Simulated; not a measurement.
# Ca8O8, a composed functional: a self-consistent calculation at fixed positions

Program: an electronic-structure code (development build), plane waves with its own PAW datasets. The cell is a slab in vacuum. It was generated, and needn't be a real material.

## Input

Lengths are in Å, energies in eV and positions fractional. Keys for the starting density, mixing and convergence are left out.

```yaml
crystal:
  lattice:
    - [3.350881, 0.0, 0.0]
    - [-1.664939, 3.103293, 0.0]
    - [0.0, 0.0, 35.896282]
  atoms:
    - { symbol: Ca, position: [0.966376, 0.096978, 0.029506] }
    - { symbol: Ca, position: [0.599999, 0.395272, 0.102318] }
    - { symbol: Ca, position: [0.288013, 0.75225, 0.172029] }
    - { symbol: Ca, position: [0.947451, 0.088219, 0.257364] }
    - { symbol: Ca, position: [0.657739, 0.385928, 0.350457] }
    - { symbol: Ca, position: [0.202792, 0.565115, 0.418652] }
    - { symbol: Ca, position: [0.056601, 0.144127, 0.493572] }
    - { symbol: Ca, position: [0.538541, 0.217577, 0.585451] }
    - { symbol: O, position: [0.249704, 0.642564, 0.056565] }
    - { symbol: O, position: [0.88706, 0.010493, 0.145734] }
    - { symbol: O, position: [0.587062, 0.263185, 0.226475] }
    - { symbol: O, position: [0.202375, 0.692553, 0.301952] }
    - { symbol: O, position: [0.926947, 0.983638, 0.380966] }
    - { symbol: O, position: [0.594739, 0.409557, 0.466045] }
    - { symbol: O, position: [0.361795, 0.705661, 0.544357] }
    - { symbol: O, position: [0.899861, 0.967058, 0.616186] }
kpoints:
  mp_grid: { grid: [6, 6, 1], shift: [0.5, 0.5, 0.0] }
magnetization:
  spin_polarized: false
scf:
  occupations: { method: cold, width: 0.0306 }
  lower_state_search: "off"
hamiltonian:
  pseudopotentials: { kind: paw }
  xc: { exchange: r2scan, correlation: pbe }
basis:
  ecutwfc: 500
```

## Result

- Free energy: -19138.8980 eV per cell, -1196.1811 eV per atom (its zero depends on the PAW datasets)
- Energy extrapolated to zero smearing: -19138.8973 eV per cell
- Valence electrons: 128
- k-points at the start of the run: 18
- Spin: not polarised

Electrons near each atom are the smooth valence density's integral over a sphere (radii in Å: Ca 1.40, O 0.95). The spheres may overlap, only waves up to 11 Å⁻¹ are summed, and the values aren't ionic charges.

| Atom | Electrons |
|---|---|
| Ca 1 | 8.84 |
| Ca 2 | 8.58 |
| Ca 3 | 8.83 |
| Ca 4 | 8.86 |
| Ca 5 | 8.67 |
| Ca 6 | 8.61 |
| Ca 7 | 8.95 |
| Ca 8 | 8.76 |
| O 9 | 5.75 |
| O 10 | 5.77 |
| O 11 | 5.71 |
| O 12 | 5.59 |
| O 13 | 5.76 |
| O 14 | 5.78 |
| O 15 | 5.58 |
| O 16 | 5.50 |

Long-wave Fourier components of the smooth valence density, as its integral over the cell times exp(-iG·r), in electrons:

| h k l | d, Å | Re | Im |
|---|---|---|---|
| 0 0 1 | 35.896 | -23.3 | -52.8 |
| 0 0 2 | 17.948 | 17.2 | -18.8 |
| 0 0 3 | 11.965 | -5.52 | -5.14 |
| 0 0 4 | 8.974 | -5.73 | -14.4 |
| 0 0 5 | 7.179 | 8.74 | -4.91 |
| 0 0 6 | 5.983 | -6.75 | -3.43 |
| 0 0 7 | 5.128 | 0.77 | -11.2 |
| 0 0 8 | 4.487 | 8.17 | -0.68 |
| 0 0 9 | 3.989 | -13.4 | -19.2 |
| 0 0 10 | 3.590 | -4.42 | 1.95 |
| 0 0 11 | 3.263 | -6.62 | 1.65 |
| 0 1 0 | 3.103 | 3.92 | -9.48 |
| 0 1 1 | 3.092 | 0.89 | 7.67 |
| 0 1 -1 | 3.092 | 3.78 | 1.81 |

This state isn't known to be the ground state.
